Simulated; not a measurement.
# In2Hg2, a composed functional: a self-consistent calculation at fixed positions

Program: an electronic-structure code (development build), plane waves with its own PAW datasets. The cell is strained, with displaced atoms. It was generated, and needn't be a real material.

## Input

Lengths are in Å, energies in eV and positions fractional. Keys for the starting density, mixing and convergence are left out.

```yaml
crystal:
  lattice:
    - [5.350949, 3.093278, -0.004361]
    - [-1.781314, 3.089232, -0.000227]
    - [-1.785022, 1.027282, 4.379585]
  atoms:
    - { symbol: In, position: [0.262112, 0.239001, 0.526419] }
    - { symbol: In, position: [0.743357, 0.723288, 0.479831] }
    - { symbol: Hg, position: [0.011367, 0.041174, 0.000479] }
    - { symbol: Hg, position: [0.504786, 0.484391, 0.011714] }
kpoints:
  mp_grid: { grid: [3, 5, 4], shift: [0.0, 0.0, 0.5] }
magnetization:
  spin_polarized: false
scf:
  occupations: { method: gaussian, width: 0.2513 }
  lower_state_search: "off"
hamiltonian:
  pseudopotentials: { kind: paw }
  xc: { exchange: pbe, correlation: pbe }
basis:
  ecutwfc: 420
```

## Result

- Free energy: -38822.3372 eV per cell, -9705.5843 eV per atom (its zero depends on the PAW datasets)
- Energy extrapolated to zero smearing: -38822.3082 eV per cell
- Valence electrons: 66
- k-points at the start of the run: 30
- Spin: not polarised

Electrons near each atom are the smooth valence density's integral over a sphere (radii in Å: In 1.40, Hg 1.40). The spheres may overlap, only waves up to 11 Å⁻¹ are summed, and the values aren't ionic charges.

| Atom | Electrons |
|---|---|
| In 1 | 11.42 |
| In 2 | 11.42 |
| Hg 3 | 18.60 |
| Hg 4 | 18.65 |

Long-wave Fourier components of the smooth valence density, as its integral over the cell times exp(-iG·r), in electrons:

| h k l | d, Å | Re | Im |
|---|---|---|---|
| 1 0 0 | 6.015 | -1.33 | -0.70 |
| 0 0 1 | 4.379 | 12.3 | -0.83 |
| 1 0 -1 | 4.006 | -1.63 | -1.69 |
| 0 1 0 | 3.303 | -1.18 | -4.86 |
| 0 1 1 | 3.303 | 2.71 | -3.50 |
| 1 0 1 | 3.206 | 3.29 | 0.27 |
| 1 1 0 | 3.009 | 9.40 | -4.74 |
| 2 0 0 | 3.007 | 9.91 | -2.02 |
| 1 -1 -1 | 3.006 | 9.95 | 3.43 |
| 2 0 -1 | 2.798 | 37.5 | -1.69 |
| 1 1 1 | 2.795 | 36.4 | -2.79 |
| 1 -1 0 | 2.793 | 37.1 | -1.22 |
| 2 1 0 | 2.328 | 1.16 | -3.95 |
| 2 -1 -1 | 2.325 | -0.93 | 2.07 |

This state isn't known to be the ground state.
